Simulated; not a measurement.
# W6B6Co2, a composed functional: a self-consistent calculation at fixed positions

Program: an electronic-structure code (development build), plane waves with its own PAW datasets. The cell is strained, with displaced atoms. It was generated, and needn't be a real material.

## Input

Lengths are in Å, energies in eV and positions fractional. Keys for the starting density, mixing and convergence are left out.

```yaml
crystal:
  lattice:
    - [3.116218, -0.00405, -0.007772]
    - [1.563484, -4.142362, 0.032469]
    - [0.026277, 0.092619, -10.429933]
  atoms:
    - { symbol: W, position: [0.203967, 0.565968, 0.884336] }
    - { symbol: W, position: [0.775298, 0.430205, 0.410714] }
    - { symbol: W, position: [0.797663, 0.396157, 0.111195] }
    - { symbol: W, position: [0.186621, 0.575432, 0.603335] }
    - { symbol: B, position: [0.913676, 0.183701, 0.883571] }
    - { symbol: B, position: [0.091137, 0.821215, 0.384656] }
    - { symbol: B, position: [0.079379, 0.821914, 0.123929] }
    - { symbol: B, position: [0.863008, 0.178651, 0.62171] }
    - { symbol: W, position: [0.510813, 0.980427, 0.74339] }
    - { symbol: W, position: [0.522922, 0.004591, 0.26334] }
    - { symbol: B, position: [0.798645, 0.427106, 0.758904] }
    - { symbol: B, position: [0.206398, 0.584419, 0.250861] }
    - { symbol: Co, position: [0.478304, 0.00718, 0.998658] }
    - { symbol: Co, position: [0.548552, 0.985281, 0.504629] }
kpoints:
  mp_grid: { grid: [6, 4, 2], shift: [0.5, 0.0, 0.0] }
magnetization:
  spin_polarized: false
scf:
  occupations: { method: fermi_dirac }
  lower_state_search: "off"
hamiltonian:
  pseudopotentials: { kind: paw }
  xc: { exchange: { rpbe: 0.13, pbe: 0.87 }, correlation: lyp }
basis:
  ecutwfc: 420
```

## Result

- Free energy: -73430.3284 eV per cell, -5245.0235 eV per atom (its zero depends on the PAW datasets)
- Energy extrapolated to zero smearing: -73430.2346 eV per cell
- Valence electrons: 136
- k-points at the start of the run: 24
- Spin: not polarised

Electrons near each atom are the smooth valence density's integral over a sphere (radii in Å: W 1.40, B 1.15, Co 1.39). The spheres may overlap, only waves up to 11 Å⁻¹ are summed, and the values aren't ionic charges.

| Atom | Electrons |
|---|---|
| W 1 | 13.11 |
| W 2 | 13.08 |
| W 3 | 12.87 |
| W 4 | 13.18 |
| B 5 | 3.60 |
| B 6 | 3.72 |
| B 7 | 3.48 |
| B 8 | 3.70 |
| W 9 | 13.26 |
| W 10 | 13.21 |
| B 11 | 3.93 |
| B 12 | 3.75 |
| Co 13 | 17.68 |
| Co 14 | 18.13 |

Long-wave Fourier components of the smooth valence density, as its integral over the cell times exp(-iG·r), in electrons:

| h k l | d, Å | Re | Im |
|---|---|---|---|
| 0 0 1 | 10.429 | -3.27 | 1.88 |
| 0 0 2 | 5.214 | 15.5 | -0.02 |
| 0 1 0 | 4.140 | 13.8 | 0.01 |
| 0 1 -1 | 3.871 | 6.22 | -2.66 |
| 0 1 1 | 3.825 | -5.26 | -4.81 |
| 0 0 3 | 3.476 | -2.24 | 0.45 |
| 0 1 -2 | 3.271 | 7.42 | -0.44 |
| 0 1 2 | 3.215 | 5.30 | -2.04 |
| 1 1 0 | 2.919 | -27.7 | 3.44 |
| 1 0 0 | 2.914 | -25.2 | 4.42 |
| 1 0 1 | 2.814 | 12.4 | -5.79 |
| 1 1 -1 | 2.812 | 11.3 | -1.64 |
| 1 1 1 | 2.810 | -9.53 | -6.21 |
| 1 0 -1 | 2.799 | -11.1 | -6.50 |

This state isn't known to be the ground state.
